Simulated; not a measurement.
# Er2Fe4, a composed functional: a self-consistent calculation at fixed positions

Program: an electronic-structure code (development build), plane waves with its own PAW datasets. The cell is a known structure type with other elements put in, at an estimated volume. It was generated, and needn't be a real material.

## Input

Lengths are in Å, energies in eV and positions fractional. Keys for the starting density, mixing and convergence are left out.

```yaml
crystal:
  lattice:
    - [0.0, 3.783523, 3.783523]
    - [3.783523, 0.0, 3.783523]
    - [3.783523, 3.783523, 0.0]
  atoms:
    - { symbol: Er, position: [0.0, 0.0, 0.0] }
    - { symbol: Er, position: [0.25, 0.25, 0.25] }
    - { symbol: Fe, position: [0.625, 0.625, 0.625] }
    - { symbol: Fe, position: [0.125, 0.625, 0.625] }
    - { symbol: Fe, position: [0.625, 0.625, 0.125] }
    - { symbol: Fe, position: [0.625, 0.125, 0.625] }
kpoints:
  mp_grid: { grid: [4, 4, 4], shift: [0.0, 0.0, 0.0] }
magnetization:
  spin_polarized: false
scf:
  occupations: { method: fermi_dirac, width: 0.0338 }
  lower_state_search: standard
hamiltonian:
  pseudopotentials: { kind: paw }
  xc: { exchange: r2scan, correlation: pbe }
basis:
  ecutwfc: 500
```

## Result

- Free energy: -42124.2029 eV per cell, -7020.7005 eV per atom (its zero depends on the PAW datasets)
- Energy extrapolated to zero smearing: -42124.1113 eV per cell
- Valence electrons: 108
- k-points at the start of the run: 36 (the crystal's symmetry wasn't imposed)
- Spin: not polarised

Electrons near each atom are the smooth valence density's integral over a sphere (radii in Å: Er 1.40, Fe 1.40). The spheres may overlap, only waves up to 11 Å⁻¹ are summed, and the values aren't ionic charges.

| Atom | Electrons |
|---|---|
| Er 1 | 20.00 |
| Er 2 | 20.00 |
| Fe 3 | 15.50 |
| Fe 4 | 15.50 |
| Fe 5 | 15.50 |
| Fe 6 | 15.50 |

Long-wave Fourier components of the smooth valence density, as its integral over the cell times exp(-iG·r), in electrons:

| h k l | d, Å | Re | Im |
|---|---|---|---|
| 0 0 1 | 4.369 | -1.55 | 1.55 |
| 0 1 0 | 4.369 | -1.55 | 1.55 |
| 1 0 0 | 4.369 | -1.55 | 1.55 |
| 1 1 1 | 4.369 | -1.55 | -1.55 |
| 0 1 -1 | 2.675 | 26.7 | 0.00 |
| 1 0 -1 | 2.675 | 26.7 | 0.00 |
| 1 1 2 | 2.675 | 26.7 | 0.00 |
| 1 2 1 | 2.675 | 26.7 | 0.00 |
| 1 -1 0 | 2.675 | 26.7 | 0.00 |
| 2 1 1 | 2.675 | 26.7 | 0.00 |
| 0 1 2 | 2.282 | 25.0 | 25.0 |
| 0 2 1 | 2.282 | 25.0 | 25.0 |
| 1 0 2 | 2.282 | 25.0 | 25.0 |
| 1 1 -1 | 2.282 | 25.0 | -25.0 |

This state isn't known to be the ground state.
